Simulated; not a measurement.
# Rh3CaB2, PBE: a self-consistent calculation at fixed positions

Program: an electronic-structure code (development build), plane waves with its own PAW datasets. The cell is strained, with displaced atoms. It was generated, and needn't be a real material.

## Input

Lengths are in Å, energies in eV and positions fractional. Keys for the starting density, mixing and convergence are left out.

```yaml
crystal:
  lattice:
    - [5.647396, -0.013154, 0.001924]
    - [-2.83509, 4.83893, -0.008318]
    - [0.001012, -0.004467, 2.965511]
  atoms:
    - { symbol: Rh, position: [0.494388, 0.998829, 0.082809] }
    - { symbol: Rh, position: [0.51145, 0.465171, 0.991973] }
    - { symbol: Rh, position: [0.013707, 0.548935, 0.990219] }
    - { symbol: Ca, position: [0.006886, 0.975891, 0.458134] }
    - { symbol: B, position: [0.346634, 0.657496, 0.498603] }
    - { symbol: B, position: [0.738222, 0.353566, 0.566344] }
kpoints:
  mp_grid: { grid: [4, 4, 6], shift: [0.0, 0.5, 0.5] }
magnetization:
  spin_polarized: false
scf:
  occupations: { method: fermi_dirac }
  lower_state_search: "off"
hamiltonian:
  pseudopotentials: { kind: paw }
  xc: pbe
basis:
  ecutwfc: 420
```

## Result

- Free energy: -21339.6526 eV per cell, -3556.6088 eV per atom (its zero depends on the PAW datasets)
- Energy extrapolated to zero smearing: -21339.6283 eV per cell
- Valence electrons: 67
- k-points at the start of the run: 48
- Spin: not polarised

Electrons near each atom are the smooth valence density's integral over a sphere (radii in Å: Rh 1.40, Ca 1.40, B 1.15). The spheres may overlap, only waves up to 11 Å⁻¹ are summed, and the values aren't ionic charges.

| Atom | Electrons |
|---|---|
| Rh 1 | 16.54 |
| Rh 2 | 16.50 |
| Rh 3 | 16.86 |
| Ca 4 | 8.63 |
| B 5 | 2.91 |
| B 6 | 3.29 |

Long-wave Fourier components of the smooth valence density, as its integral over the cell times exp(-iG·r), in electrons:

| h k l | d, Å | Re | Im |
|---|---|---|---|
| 1 -1 0 | 4.886 | -9.29 | -8.50 |
| 1 0 0 | 4.866 | -7.90 | -0.63 |
| 0 1 0 | 4.832 | -8.04 | 2.57 |
| 0 0 1 | 2.966 | 22.4 | -4.99 |
| 2 -1 0 | 2.824 | -2.36 | 0.46 |
| 1 -2 0 | 2.804 | -3.01 | 7.50 |
| 1 1 0 | 2.793 | -2.14 | 4.71 |
| 1 -1 1 | 2.538 | -11.4 | -1.38 |
| 1 0 -1 | 2.533 | -11.3 | -3.67 |
| 1 -1 -1 | 2.533 | -11.8 | -7.12 |
| 1 0 1 | 2.531 | -12.5 | 3.07 |
| 0 1 -1 | 2.531 | -13.7 | 7.11 |
| 0 1 1 | 2.524 | -12.6 | -6.99 |
| 2 -2 0 | 2.443 | 27.5 | -2.10 |

This state isn't known to be the ground state.
